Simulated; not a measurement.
# CdRb2Se2O6, r2SCAN with spin-orbit coupling: a self-consistent calculation at fixed positions

Program: an electronic-structure code (development build), plane waves with its own PAW datasets. The cell is strained, with displaced atoms. It was generated, and needn't be a real material.

## Input

Lengths are in Å, energies in eV and positions fractional. Keys for the starting density, mixing and convergence are left out.

```yaml
crystal:
  lattice:
    - [5.844074, 0.107837, 0.122375]
    - [-2.828647, 4.802221, -0.119661]
    - [-2.751382, 1.487812, 6.424586]
  atoms:
    - { symbol: Cd, position: [0.021291, 0.043195, 0.987484] }
    - { symbol: Rb, position: [0.824758, 0.220882, 0.394891] }
    - { symbol: Rb, position: [0.249782, 0.83908, 0.582924] }
    - { symbol: Se, position: [0.643736, 0.370106, 0.911176] }
    - { symbol: Se, position: [0.358177, 0.5906, 0.132526] }
    - { symbol: O, position: [0.763876, 0.272164, 0.779407] }
    - { symbol: O, position: [0.725699, 0.719516, 0.783585] }
    - { symbol: O, position: [0.30204, 0.284826, 0.789558] }
    - { symbol: O, position: [0.270458, 0.742272, 0.226256] }
    - { symbol: O, position: [0.710692, 0.729705, 0.251209] }
    - { symbol: O, position: [0.232444, 0.260896, 0.204254] }
kpoints:
  mp_grid: { grid: [4, 4, 3], shift: [0.5, 0.0, 0.0] }
magnetization:
  noncollinear: true
  spin_orbit: true
scf:
  occupations: { method: methfessel_paxton, width: 0.29 }
hamiltonian:
  pseudopotentials: { kind: paw_fr }
  xc: r2scan
basis:
  ecutwfc: 500
```

## Result

- Free energy: -29166.7454 eV per cell, -2651.5223 eV per atom (its zero depends on the PAW datasets)
- Energy extrapolated to zero smearing: -29166.7454 eV per cell
- Valence electrons: 106
- k-points at the start of the run: 24
- Spin: spinor wavefunctions, with every site's spin moment under 0.01 μB

Electrons near each atom are the smooth valence density's integral over a sphere (radii in Å: Cd 1.40, Rb 1.40, Se 1.40, O 0.95). The spheres may overlap, only waves up to 11 Å⁻¹ are summed, and the values aren't ionic charges.

| Atom | Electrons |
|---|---|
| Cd 1 | 18.90 |
| Rb 2 | 7.49 |
| Rb 3 | 7.49 |
| Se 4 | 16.58 |
| Se 5 | 17.68 |
| O 6 | 5.76 |
| O 7 | 5.73 |
| O 8 | 5.74 |
| O 9 | 5.91 |
| O 10 | 5.67 |
| O 11 | 6.03 |

Long-wave Fourier components of the smooth valence density, as its integral over the cell times exp(-iG·r), in electrons:

| h k l | d, Å | Re | Im |
|---|---|---|---|
| 0 0 1 | 6.499 | 33.6 | -2.51 |
| 1 0 0 | 4.954 | -0.57 | -2.66 |
| 0 1 0 | 4.737 | -3.84 | -7.51 |
| 1 -1 -1 | 4.715 | 2.56 | 0.57 |
| 1 -1 0 | 4.481 | 16.4 | 4.27 |
| 1 0 -1 | 4.467 | 18.1 | -1.65 |
| 0 1 1 | 4.301 | 11.3 | -5.32 |
| 1 0 1 | 3.564 | -14.4 | -0.14 |
| 0 1 -1 | 3.483 | -16.8 | -11.8 |
| 1 -1 -2 | 3.381 | -15.0 | -6.49 |
| 0 0 2 | 3.250 | -4.64 | 3.60 |
| 1 -1 1 | 3.131 | 40.1 | -0.10 |
| 1 0 -2 | 3.059 | 42.3 | -3.25 |
| 0 1 2 | 3.003 | 35.7 | -5.28 |

This state isn't known to be the ground state.
